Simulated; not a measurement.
# Ba6S18Ti6, a composed functional: a self-consistent calculation at fixed positions

Program: an electronic-structure code (development build), plane waves with its own PAW datasets. The cell is a slab in vacuum. It was generated, and needn't be a real material.

## Input

Lengths are in Å, energies in eV and positions fractional. Keys for the starting density, mixing and convergence are left out.

```yaml
crystal:
  lattice:
    - [6.780928, 0.0, 0.0]
    - [0.046608, -5.932541, 0.0]
    - [0.0, 0.0, 32.70817043]
  atoms:
    - { symbol: Ba, position: [0.725717, 0.271431, 0.37836618] }
    - { symbol: Ba, position: [0.277687, 0.265456, 0.55886326] }
    - { symbol: Ba, position: [0.755652, 0.29414, 0.7401261] }
    - { symbol: Ba, position: [0.756925, 0.726698, 0.25987391] }
    - { symbol: Ba, position: [0.268032, 0.760224, 0.44325057] }
    - { symbol: Ba, position: [0.767962, 0.744978, 0.61626892] }
    - { symbol: S, position: [0.523306, 0.247556, 0.29624713] }
    - { symbol: S, position: [0.015006, 0.258349, 0.47287798] }
    - { symbol: S, position: [0.505116, 0.270419, 0.65221044] }
    - { symbol: S, position: [0.48033, 0.74137, 0.35668025] }
    - { symbol: S, position: [0.036153, 0.783652, 0.53012027] }
    - { symbol: S, position: [0.499671, 0.796684, 0.71000857] }
    - { symbol: S, position: [0.276574, 0.269039, 0.38510744] }
    - { symbol: S, position: [0.778757, 0.285286, 0.5590531] }
    - { symbol: S, position: [0.287279, 0.273504, 0.73087033] }
    - { symbol: S, position: [0.008374, 0.752075, 0.35121769] }
    - { symbol: S, position: [0.511104, 0.763218, 0.52861339] }
    - { symbol: S, position: [0.023608, 0.735281, 0.71107826] }
    - { symbol: S, position: [0.993057, 0.276922, 0.29635575] }
    - { symbol: S, position: [0.52062, 0.272323, 0.47156551] }
    - { symbol: S, position: [0.996484, 0.280882, 0.65205071] }
    - { symbol: S, position: [0.27267, 0.708023, 0.2611517] }
    - { symbol: S, position: [0.762442, 0.744042, 0.44747459] }
    - { symbol: S, position: [0.280834, 0.74692, 0.61805418] }
    - { symbol: Ti, position: [0.24851, 0.519799, 0.32672609] }
    - { symbol: Ti, position: [0.802775, 0.496908, 0.49480396] }
    - { symbol: Ti, position: [0.283371, 0.509572, 0.6766062] }
    - { symbol: Ti, position: [0.277642, 0.009634, 0.32724908] }
    - { symbol: Ti, position: [0.773035, 0.017039, 0.50269705] }
    - { symbol: Ti, position: [0.296886, 0.99704, 0.67433812] }
kpoints:
  mp_grid: { grid: [3, 3, 1], shift: [0.0, 0.5, 0.0] }
magnetization:
  spin_polarized: false
scf:
  occupations: { method: fermi_dirac }
  lower_state_search: "off"
hamiltonian:
  pseudopotentials: { kind: paw }
  xc: { exchange: r2scan, correlation: pbesol }
efield:
  axis: 3
  dipole_correction: true
  amplitude: -0.26
basis:
  ecutwfc: 500
```

## Result

- Free energy: -67304.4174 eV per cell, -2243.4806 eV per atom (its zero depends on the PAW datasets)
- Energy extrapolated to zero smearing: -67304.3815 eV per cell
- Valence electrons: 240
- k-points at the start of the run: 5
- Spin: not polarised

Electrons near each atom are the smooth valence density's integral over a sphere (radii in Å: Ba 1.40, S 1.32, Ti 1.40). The spheres may overlap, only waves up to 11 Å⁻¹ are summed, and the values aren't ionic charges.

| Atom | Electrons |
|---|---|
| Ba 1 | 7.33 |
| Ba 2 | 7.29 |
| Ba 3 | 7.28 |
| Ba 4 | 7.26 |
| Ba 5 | 7.30 |
| Ba 6 | 7.29 |
| S 7 | 5.37 |
| S 8 | 5.58 |
| S 9 | 5.60 |
| S 10 | 5.56 |
| S 11 | 5.40 |
| S 12 | 5.50 |
| S 13 | 5.45 |
| S 14 | 5.42 |
| S 15 | 5.48 |
| S 16 | 5.45 |
| S 17 | 5.36 |
| S 18 | 5.31 |
| S 19 | 5.34 |
| S 20 | 5.41 |
| S 21 | 5.33 |
| S 22 | 5.30 |
| S 23 | 5.57 |
| S 24 | 5.47 |
| Ti 25 | 11.16 |
| Ti 26 | 11.37 |
| Ti 27 | 11.27 |
| Ti 28 | 10.86 |
| Ti 29 | 10.99 |
| Ti 30 | 11.20 |

Long-wave Fourier components of the smooth valence density, as its integral over the cell times exp(-iG·r), in electrons:

| h k l | d, Å | Re | Im |
|---|---|---|---|
| 0 0 1 | 32.708 | -145 | 0.80 |
| 0 0 2 | 16.354 | -13.5 | 0.56 |
| 0 0 3 | 10.903 | 51.5 | -2.50 |
| 0 0 4 | 8.177 | 19.6 | 1.34 |
| 1 0 0 | 6.781 | -6.39 | -17.5 |
| 1 0 1 | 6.639 | 1.72 | -2.26 |
| 1 0 -1 | 6.639 | 0.26 | 2.72 |
| 0 0 5 | 6.542 | -64.7 | 2.53 |
| 1 0 2 | 6.264 | 8.85 | 36.7 |
| 1 0 -2 | 6.264 | 8.72 | 34.5 |
| 0 1 0 | 5.933 | -9.53 | 0.30 |
| 0 1 1 | 5.837 | 12.2 | 1.82 |
| 0 1 -1 | 5.837 | -5.04 | -0.53 |
| 1 0 3 | 5.758 | -14.2 | -50.7 |

This state isn't known to be the ground state.
